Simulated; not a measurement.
# PbBr2F2, r2SCAN: a self-consistent calculation at fixed positions

Program: an electronic-structure code (development build), plane waves with its own PAW datasets. The cell is a crystal's, with a point defect. It was generated, and needn't be a real material.

## Input

Lengths are in Å, energies in eV and positions fractional. Keys for the starting density, mixing and convergence are left out.

```yaml
crystal:
  lattice:
    - [4.213987, -0.02317, 0.000552]
    - [-0.02317, 4.225336, 0.003122]
    - [0.001003, 0.005669, 7.517532]
  atoms:
    - { symbol: Pb, position: [0.536905, 0.996386, 0.808651] }
    - { symbol: Br, position: [0.012114, 0.509144, 0.626471] }
    - { symbol: Br, position: [0.503943, 0.98512, 0.362526] }
    - { symbol: F, position: [0.51004, 0.520721, 0.978268] }
    - { symbol: F, position: [0.021883, 0.023309, 0.02821] }
kpoints:
  mp_grid: { grid: [4, 4, 3], shift: [0.0, 0.5, 0.5] }
magnetization:
  spin_polarized: false
scf:
  occupations: { method: gaussian, width: 0.0341 }
  lower_state_search: "off"
hamiltonian:
  pseudopotentials: { kind: paw }
  xc: r2scan
basis:
  ecutwfc: 500
```

## Result

- Free energy: -19124.2047 eV per cell, -3824.8409 eV per atom (its zero depends on the PAW datasets)
- Energy extrapolated to zero smearing: -19124.2001 eV per cell
- Valence electrons: 42
- k-points at the start of the run: 24
- Spin: not polarised

Electrons near each atom are the smooth valence density's integral over a sphere (radii in Å: Pb 1.40, Br 1.40, F 0.96). The spheres may overlap, only waves up to 11 Å⁻¹ are summed, and the values aren't ionic charges.

| Atom | Electrons |
|---|---|
| Pb 1 | 11.61 |
| Br 2 | 5.91 |
| Br 3 | 5.70 |
| F 4 | 6.61 |
| F 5 | 6.55 |

Long-wave Fourier components of the smooth valence density, as its integral over the cell times exp(-iG·r), in electrons:

| h k l | d, Å | Re | Im |
|---|---|---|---|
| 0 0 1 | 7.518 | 9.78 | 10.7 |
| 0 1 0 | 4.225 | 9.41 | 0.78 |
| 1 0 0 | 4.214 | -9.29 | 1.52 |
| 0 0 2 | 3.759 | 4.25 | 5.31 |
| 0 1 1 | 3.686 | 2.88 | 0.44 |
| 0 1 -1 | 3.681 | 3.53 | -1.20 |
| 1 0 1 | 3.676 | -5.05 | -3.92 |
| 1 0 -1 | 3.675 | -1.43 | 4.73 |
| 1 -1 0 | 3.000 | -1.75 | 2.65 |
| 1 1 0 | 2.967 | -2.02 | -0.86 |
| 0 1 2 | 2.810 | -6.25 | 6.02 |
| 0 1 -2 | 2.806 | -4.99 | -6.45 |
| 1 0 2 | 2.805 | 3.54 | -14.2 |
| 1 0 -2 | 2.805 | 6.81 | 11.1 |

This state isn't known to be the ground state.
